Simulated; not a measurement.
# MnNbF6, PBE: a self-consistent calculation at fixed positions

Program: an electronic-structure code (development build), plane waves with its own PAW datasets. The cell is strained, with displaced atoms. It was generated, and needn't be a real material.

## Input

Lengths are in Å, energies in eV and positions fractional. Keys for the starting density, mixing and convergence are left out.

```yaml
crystal:
  lattice:
    - [5.335041, 0.029167, 0.081129]
    - [-2.642261, 4.660342, 0.016125]
    - [0.055471, -3.058269, 4.907273]
  atoms:
    - { symbol: Mn, position: [0.487849, 0.007408, 0.500548] }
    - { symbol: Nb, position: [0.997723, 0.984139, 0.994565] }
    - { symbol: F, position: [0.358189, 0.484802, 0.238803] }
    - { symbol: F, position: [0.773164, 0.111457, 0.240108] }
    - { symbol: F, position: [0.130556, 0.880885, 0.226844] }
    - { symbol: F, position: [0.627348, 0.51226, 0.753912] }
    - { symbol: F, position: [0.21598, 0.890331, 0.761066] }
    - { symbol: F, position: [0.866179, 0.099097, 0.757615] }
kpoints:
  mp_grid: { grid: [4, 5, 4], shift: [0.0, 0.0, 0.0] }
magnetization:
  spin_polarized: false
scf:
  occupations: { method: fermi_dirac }
  lower_state_search: "off"
hamiltonian:
  pseudopotentials: { kind: paw }
  xc: pbe
basis:
  ecutwfc: 420
```

## Result

- Free energy: -13303.2339 eV per cell, -1662.9042 eV per atom (its zero depends on the PAW datasets)
- Energy extrapolated to zero smearing: -13303.1026 eV per cell
- Valence electrons: 70
- k-points at the start of the run: 42
- Spin: not polarised

Electrons near each atom are the smooth valence density's integral over a sphere (radii in Å: Mn 1.40, Nb 1.40, F 0.96). The spheres may overlap, only waves up to 11 Å⁻¹ are summed, and the values aren't ionic charges.

| Atom | Electrons |
|---|---|
| Mn 1 | 14.07 |
| Nb 2 | 12.00 |
| F 3 | 6.67 |
| F 4 | 6.73 |
| F 5 | 6.73 |
| F 6 | 6.69 |
| F 7 | 6.78 |
| F 8 | 6.71 |

Long-wave Fourier components of the smooth valence density, as the integral over the cell of the density times exp(-iG·r), in electrons:

| h k l | d, Å | Re | Im |
|---|---|---|---|
| 0 0 1 | 4.942 | -0.46 | 0.41 |
| 1 0 0 | 4.488 | -0.87 | -0.99 |
| 0 1 -1 | 4.428 | -1.15 | 0.96 |
| 1 -1 0 | 4.386 | 0.45 | -2.13 |
| 0 1 0 | 3.997 | 26.7 | 0.67 |
| 1 -1 1 | 3.941 | 26.8 | 1.93 |
| 1 0 -1 | 3.876 | 26.5 | 0.12 |
| 1 0 1 | 2.954 | 11.8 | 0.40 |
| 0 1 -2 | 2.871 | 10.5 | -0.26 |
| 1 -1 -1 | 2.870 | 10.3 | -1.08 |
| 1 1 -1 | 2.703 | 4.12 | 0.42 |
| 1 -2 1 | 2.678 | 2.79 | 1.11 |
| 2 -1 0 | 2.667 | -1.07 | 1.12 |
| 0 1 1 | 2.531 | -4.09 | 1.99 |

This state isn't known to be the ground state. Spin polarisation was switched off, and a magnetic state may lie much lower.
